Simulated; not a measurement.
# S4GeHgCu2, PBE: a self-consistent calculation at fixed positions

Program: an electronic-structure code (development build), plane waves with its own PAW datasets. The cell is strained, with displaced atoms. It was generated, and needn't be a real material.

## Input

Lengths are in Å, energies in eV and positions fractional. Keys for the starting density, mixing and convergence are left out.

```yaml
crystal:
  lattice:
    - [-0.002077, 5.668155, -0.073905]
    - [5.596879, -0.002077, -0.034371]
    - [2.830418, 2.904033, -5.183823]
  atoms:
    - { symbol: S, position: [0.354719, 0.386801, 0.795711] }
    - { symbol: S, position: [0.53795, 0.160547, 0.283861] }
    - { symbol: S, position: [0.899575, 0.870236, 0.768671] }
    - { symbol: S, position: [0.151183, 0.568709, 0.252033] }
    - { symbol: Ge, position: [0.513791, 0.500179, 0.984218] }
    - { symbol: Hg, position: [0.986939, 0.009024, 0.961326] }
    - { symbol: Cu, position: [0.705658, 0.241038, 0.586246] }
    - { symbol: Cu, position: [0.250727, 0.77515, 0.508224] }
kpoints:
  mp_grid: { grid: [4, 4, 4], shift: [0.5, 0.0, 0.5] }
magnetization:
  spin_polarized: false
scf:
  occupations: { method: fermi_dirac }
  lower_state_search: "off"
hamiltonian:
  pseudopotentials: { kind: paw }
  xc: pbe
basis:
  ecutwfc: 420
```

## Result

- Free energy: -34965.5030 eV per cell, -4370.6879 eV per atom (its zero depends on the PAW datasets)
- Energy extrapolated to zero smearing: -34965.4918 eV per cell
- Valence electrons: 96
- k-points at the start of the run: 32
- Spin: not polarised

Electrons near each atom are the smooth valence density's integral over a sphere (radii in Å: S 1.32, Ge 1.40, Hg 1.40, Cu 1.40). The spheres may overlap, only waves up to 11 Å⁻¹ are summed, and the values aren't ionic charges.

| Atom | Electrons |
|---|---|
| S 1 | 5.60 |
| S 2 | 5.54 |
| S 3 | 6.08 |
| S 4 | 5.39 |
| Ge 5 | 13.53 |
| Hg 6 | 19.00 |
| Cu 7 | 18.42 |
| Cu 8 | 18.70 |

Long-wave Fourier components of the smooth valence density, as its integral over the cell times exp(-iG·r), in electrons:

| h k l | d, Å | Re | Im |
|---|---|---|---|
| 0 0 1 | 5.128 | -2.95 | 14.6 |
| 1 0 1 | 5.017 | -0.99 | 7.45 |
| 0 1 1 | 4.939 | 5.55 | 2.21 |
| 1 0 0 | 4.904 | -0.98 | -1.79 |
| 0 1 0 | 4.887 | 6.25 | -2.69 |
| 1 -1 0 | 3.984 | -4.68 | -5.60 |
| 1 1 1 | 3.980 | -6.08 | 13.8 |
| 1 1 2 | 3.187 | 44.3 | -17.6 |
| 1 -1 1 | 3.161 | 51.7 | 12.2 |
| 1 -1 -1 | 3.131 | 49.6 | 0.83 |
| 1 1 0 | 3.103 | 49.9 | 12.9 |
| 1 0 2 | 2.963 | 10.5 | 1.62 |
| 0 1 2 | 2.934 | -4.50 | 10.1 |
| 0 1 -1 | 2.901 | -6.68 | -5.70 |

This state isn't known to be the ground state.
